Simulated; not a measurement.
# ZnWO6Sr2, PBE: a self-consistent calculation at fixed positions

Program: an electronic-structure code (development build), plane waves with its own PAW datasets. The cell is disordered. It was generated, and needn't be a real material.

## Input

Lengths are in Å, energies in eV and positions fractional. Keys for the starting density, mixing and convergence are left out.

```yaml
crystal:
  lattice:
    - [4.390761, 4.229708, -0.170847]
    - [-1.956864, 4.31327, -0.289288]
    - [1.073281, 0.511124, 4.684798]
  atoms:
    - { symbol: Zn, position: [0.869363, 0.395721, 0.978313] }
    - { symbol: W, position: [0.210441, 0.640112, 0.945756] }
    - { symbol: O, position: [0.621768, 0.531026, 0.749487] }
    - { symbol: O, position: [0.881407, 0.568869, 0.59349] }
    - { symbol: O, position: [0.803573, 0.933226, 0.693244] }
    - { symbol: O, position: [0.535488, 0.23867, 0.760468] }
    - { symbol: O, position: [0.538873, 0.898279, 0.79636] }
    - { symbol: O, position: [0.726952, 0.454295, 0.399005] }
    - { symbol: Sr, position: [0.154724, 0.044777, 0.478132] }
    - { symbol: Sr, position: [0.691562, 0.984274, 0.232473] }
kpoints:
  mp_grid: { grid: [3, 4, 4], shift: [0.0, 0.0, 0.0] }
magnetization:
  spin_polarized: false
scf:
  occupations: { method: fermi_dirac }
  lower_state_search: "off"
hamiltonian:
  pseudopotentials: { kind: paw }
  xc: pbe
basis:
  ecutwfc: 420
```

## Result

- Free energy: -24171.0854 eV per cell, -2417.1085 eV per atom (its zero depends on the PAW datasets)
- Energy extrapolated to zero smearing: -24170.9504 eV per cell
- Valence electrons: 82
- k-points at the start of the run: 26
- Spin: not polarised

Electrons near each atom are the smooth valence density's integral over a sphere (radii in Å: Zn 1.40, W 1.40, O 0.95, Sr 1.40). The spheres may overlap, only waves up to 11 Å⁻¹ are summed, and the values aren't ionic charges.

| Atom | Electrons |
|---|---|
| Zn 1 | 11.82 |
| W 2 | 12.19 |
| O 3 | 5.72 |
| O 4 | 5.64 |
| O 5 | 5.64 |
| O 6 | 5.67 |
| O 7 | 5.64 |
| O 8 | 5.66 |
| Sr 9 | 8.27 |
| Sr 10 | 8.31 |

Long-wave Fourier components of the smooth valence density, as its integral over the cell times exp(-iG·r), in electrons:

| h k l | d, Å | Re | Im |
|---|---|---|---|
| 1 0 0 | 5.580 | 2.24 | 18.0 |
| 0 0 1 | 4.687 | 5.28 | 17.1 |
| 0 1 0 | 4.430 | -6.75 | 2.27 |
| 1 1 0 | 4.288 | -0.05 | -4.25 |
| 1 0 1 | 4.103 | -1.37 | -9.86 |
| 0 1 -1 | 3.459 | -6.24 | 6.49 |
| 1 1 1 | 3.252 | 0.57 | 4.10 |
| 1 0 -1 | 3.230 | 2.65 | 1.84 |
| 1 1 -1 | 3.083 | 4.64 | 5.99 |
| 0 1 1 | 3.024 | -11.8 | -3.19 |
| 1 -1 0 | 2.991 | -12.3 | -4.95 |
| 2 1 0 | 2.863 | 6.82 | -14.9 |
| 1 -1 1 | 2.816 | -14.2 | 10.0 |
| 2 0 0 | 2.790 | -10.3 | -4.38 |

This state isn't known to be the ground state.
